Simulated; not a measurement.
# Rb2P6N2, a composed functional: a self-consistent calculation at fixed positions

Program: an electronic-structure code (development build), plane waves with its own PAW datasets. The cell is a known structure type with other elements put in, at an estimated volume. It was generated, and needn't be a real material.

## Input

Lengths are in Å, energies in eV and positions fractional. Keys for the starting density, mixing and convergence are left out.

```yaml
crystal:
  lattice:
    - [6.376739, 0.0, 0.0]
    - [0.0, 5.829872, 0.0]
    - [0.0, 0.0, 5.398904]
  atoms:
    - { symbol: Rb, position: [0.0, 0.5, 0.6] }
    - { symbol: Rb, position: [0.5, 0.0, 0.4] }
    - { symbol: P, position: [0.0, 0.0, 0.26] }
    - { symbol: P, position: [0.5, 0.5, 0.74] }
    - { symbol: P, position: [0.19, 0.0, 0.87] }
    - { symbol: P, position: [0.81, 0.0, 0.87] }
    - { symbol: P, position: [0.69, 0.5, 0.13] }
    - { symbol: P, position: [0.31, 0.5, 0.13] }
    - { symbol: "N", position: [0.0, 0.0, 0.0] }
    - { symbol: "N", position: [0.5, 0.5, 0.0] }
kpoints:
  mp_grid: { grid: [3, 3, 4], shift: [0.5, 0.5, 0.5] }
magnetization:
  spin_polarized: false
scf:
  occupations: { method: fermi_dirac, width: 0.0134 }
  lower_state_search: "off"
hamiltonian:
  pseudopotentials: { kind: paw }
  xc: { exchange: r2scan, correlation: pbe }
basis:
  ecutwfc: 500
```

## Result

- Free energy: -11862.0956 eV per cell, -1186.2096 eV per atom (its zero depends on the PAW datasets)
- Energy extrapolated to zero smearing: -11862.0935 eV per cell
- Valence electrons: 58
- k-points at the start of the run: 8
- Spin: not polarised

Electrons near each atom are the smooth valence density's integral over a sphere (radii in Å: Rb 1.40, P 1.39, N 1.02). The spheres may overlap, only waves up to 11 Å⁻¹ are summed, and the values aren't ionic charges.

| Atom | Electrons |
|---|---|
| Rb 1 | 7.53 |
| Rb 2 | 7.53 |
| P 3 | 6.05 |
| P 4 | 6.05 |
| P 5 | 6.02 |
| P 6 | 6.02 |
| P 7 | 6.02 |
| P 8 | 6.02 |
| N 9 | 6.50 |
| N 10 | 6.50 |

Long-wave Fourier components of the smooth valence density, as its integral over the cell times exp(-iG·r), in electrons:

| h k l | d, Å | Re | Im |
|---|---|---|---|
| 0 0 1 | 5.399 | 7.03 | 0.00 |
| 1 1 0 | 4.303 | 6.79 | 0.00 |
| 1 -1 0 | 4.303 | 6.79 | 0.00 |
| 1 0 1 | 4.120 | 0.00 | 3.97 |
| 1 0 -1 | 4.120 | 0.00 | -3.97 |
| 0 1 1 | 3.961 | 0.00 | -4.12 |
| 0 1 -1 | 3.961 | 0.00 | 4.12 |
| 1 1 1 | 3.365 | 16.7 | 0.00 |
| 1 1 -1 | 3.365 | 16.7 | 0.00 |
| 1 -1 1 | 3.365 | 16.7 | 0.00 |
| 1 -1 -1 | 3.365 | 16.7 | 0.00 |
| 2 0 0 | 3.188 | 14.0 | 0.00 |
| 0 2 0 | 2.915 | 24.3 | 0.00 |
| 2 0 1 | 2.745 | -2.69 | 0.00 |

This state isn't known to be the ground state.
